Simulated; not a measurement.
# Pt5Sn5Hf5, PBE: a self-consistent calculation at fixed positions

Program: an electronic-structure code (development build), plane waves with its own PAW datasets. The cell is a slab in vacuum. It was generated, and needn't be a real material.

## Input

Lengths are in Å, energies in eV and positions fractional. Keys for the starting density, mixing and convergence are left out.

```yaml
crystal:
  lattice:
    - [4.439118, 0.0, 0.0]
    - [2.205106, 3.840325, 0.0]
    - [0.0, 0.0, 28.614784]
  atoms:
    - { symbol: Pt, position: [0.761961, 0.743695, 0.094551] }
    - { symbol: Pt, position: [0.08041, 0.116542, 0.224301] }
    - { symbol: Pt, position: [0.383722, 0.445956, 0.346456] }
    - { symbol: Pt, position: [0.723668, 0.734381, 0.472107] }
    - { symbol: Pt, position: [0.044282, 0.08195, 0.598137] }
    - { symbol: Sn, position: [0.094361, 0.081578, 0.029621] }
    - { symbol: Sn, position: [0.416956, 0.388764, 0.161769] }
    - { symbol: Sn, position: [0.750589, 0.71124, 0.286629] }
    - { symbol: Sn, position: [0.062009, 0.088663, 0.410602] }
    - { symbol: Sn, position: [0.37708, 0.437233, 0.537697] }
    - { symbol: Hf, position: [0.404102, 0.406216, 0.066412] }
    - { symbol: Hf, position: [0.733789, 0.755451, 0.19183] }
    - { symbol: Hf, position: [0.080078, 0.107945, 0.312552] }
    - { symbol: Hf, position: [0.379635, 0.424192, 0.443428] }
    - { symbol: Hf, position: [0.722873, 0.73355, 0.564992] }
kpoints:
  mp_grid: { grid: [5, 5, 1], shift: [0.5, 0.0, 0.0] }
magnetization:
  spin_polarized: false
scf:
  occupations: { method: fermi_dirac }
  lower_state_search: "off"
hamiltonian:
  pseudopotentials: { kind: paw }
  xc: pbe
basis:
  ecutwfc: 420
```

## Result

- Free energy: -171341.3839 eV per cell, -11422.7589 eV per atom (its zero depends on the PAW datasets)
- Energy extrapolated to zero smearing: -171341.2320 eV per cell
- Valence electrons: 290
- k-points at the start of the run: 13
- Spin: not polarised

Electrons near each atom are the smooth valence density's integral over a sphere (radii in Å: Pt 1.40, Sn 1.40, Hf 1.40). The spheres may overlap, only waves up to 11 Å⁻¹ are summed, and the values aren't ionic charges.

| Atom | Electrons |
|---|---|
| Pt 1 | 17.07 |
| Pt 2 | 17.19 |
| Pt 3 | 17.06 |
| Pt 4 | 17.14 |
| Pt 5 | 16.94 |
| Sn 6 | 12.38 |
| Sn 7 | 12.58 |
| Sn 8 | 12.68 |
| Sn 9 | 12.52 |
| Sn 10 | 12.62 |
| Hf 11 | 24.23 |
| Hf 12 | 24.33 |
| Hf 13 | 24.48 |
| Hf 14 | 24.33 |
| Hf 15 | 24.24 |

Long-wave Fourier components of the smooth valence density, as its integral over the cell times exp(-iG·r), in electrons:

| h k l | d, Å | Re | Im |
|---|---|---|---|
| 0 0 1 | 28.615 | -57.2 | -124 |
| 0 0 2 | 14.307 | 35.3 | -40.7 |
| 0 0 3 | 9.538 | -18.8 | -1.59 |
| 0 0 4 | 7.154 | -0.34 | -44.9 |
| 0 0 5 | 5.723 | 11.6 | -12.4 |
| 0 0 6 | 4.769 | -27.1 | -13.7 |
| 0 0 7 | 4.088 | 9.35 | -61.5 |
| 1 0 0 | 3.850 | -3.95 | 1.02 |
| 0 1 0 | 3.840 | -15.2 | 2.95 |
| 1 1 0 | 3.837 | -15.7 | -1.85 |
| 1 0 1 | 3.815 | -8.30 | -0.98 |
| 1 0 -1 | 3.815 | 2.26 | 0.80 |
| 0 1 1 | 3.806 | -1.71 | -0.34 |
| 0 1 -1 | 3.806 | 10.8 | -10.7 |

This state isn't known to be the ground state.
